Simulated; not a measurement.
# Ba2MoO6W, HSE06: a self-consistent calculation at fixed positions

Program: an electronic-structure code (development build), plane waves with its own PAW datasets. The cell is a known structure type with other elements put in, at an estimated volume. It was generated, and needn't be a real material.

## Input

Lengths are in Å, energies in eV and positions fractional. Keys for the starting density, mixing and convergence are left out.

```yaml
crystal:
  lattice:
    - [0.0, 4.111718, 4.111718]
    - [4.111718, 0.0, 4.111718]
    - [4.111718, 4.111718, 0.0]
  atoms:
    - { symbol: Ba, position: [0.25, 0.25, 0.25] }
    - { symbol: Ba, position: [0.75, 0.75, 0.75] }
    - { symbol: Mo, position: [0.0, 0.0, 0.0] }
    - { symbol: O, position: [0.738, 0.262, 0.262] }
    - { symbol: O, position: [0.262, 0.738, 0.262] }
    - { symbol: O, position: [0.262, 0.738, 0.738] }
    - { symbol: O, position: [0.738, 0.262, 0.738] }
    - { symbol: O, position: [0.262, 0.262, 0.738] }
    - { symbol: O, position: [0.738, 0.738, 0.262] }
    - { symbol: W, position: [0.5, 0.5, 0.5] }
kpoints:
  mp_grid: { grid: [2, 2, 2], shift: [0, 0, 0] }
magnetization:
  spin_polarized: false
scf:
  occupations: { method: gaussian, width: 0.1205 }
hamiltonian:
  pseudopotentials: { kind: paw }
  xc: hse06
basis:
  ecutwfc: 420
```

## Result

The hybrid ran on the mesh above. Its free energy and density were then corrected to a 4×4×4 mesh, by adding the change that a PBE run showed between the two meshes.

- Free energy: -30663.6707 eV per cell, -3066.3671 eV per atom (its zero depends on the PAW datasets)
- Valence electrons: 84
- k-points at the start of the run: 3
- Spin: not polarised

Electrons near each atom are the smooth valence density's integral over a sphere (radii in Å: Ba 1.40, Mo 1.40, O 0.95, W 1.40). The spheres may overlap, only waves up to 11 Å⁻¹ are summed, and the values aren't ionic charges.

| Atom | Electrons |
|---|---|
| Ba 1 | 7.38 |
| Ba 2 | 7.38 |
| Mo 3 | 12.63 |
| O 4 | 5.76 |
| O 5 | 5.76 |
| O 6 | 5.76 |
| O 7 | 5.76 |
| O 8 | 5.76 |
| O 9 | 5.76 |
| W 10 | 13.24 |

Long-wave Fourier components of the smooth valence density, as its integral over the cell times exp(-iG·r), in electrons:

| h k l | d, Å | Re | Im |
|---|---|---|---|
| 0 0 1 | 4.748 | -2.06 | 0.00 |
| 0 1 0 | 4.748 | -2.06 | 0.00 |
| 1 0 0 | 4.748 | -2.06 | 0.00 |
| 1 1 1 | 4.748 | -2.06 | 0.00 |
| 0 1 1 | 4.112 | 19.0 | 0.00 |
| 1 0 1 | 4.112 | 19.0 | 0.00 |
| 1 1 0 | 4.112 | 19.0 | 0.00 |
| 0 1 -1 | 2.907 | 12.0 | 0.00 |
| 1 0 -1 | 2.907 | 12.0 | 0.00 |
| 1 1 2 | 2.907 | 12.0 | 0.00 |
| 1 2 1 | 2.907 | 12.0 | 0.00 |
| 1 -1 0 | 2.907 | 12.0 | 0.00 |
| 2 1 1 | 2.907 | 12.0 | 0.00 |
| 0 1 2 | 2.479 | 1.11 | 0.00 |

This state isn't known to be the ground state.
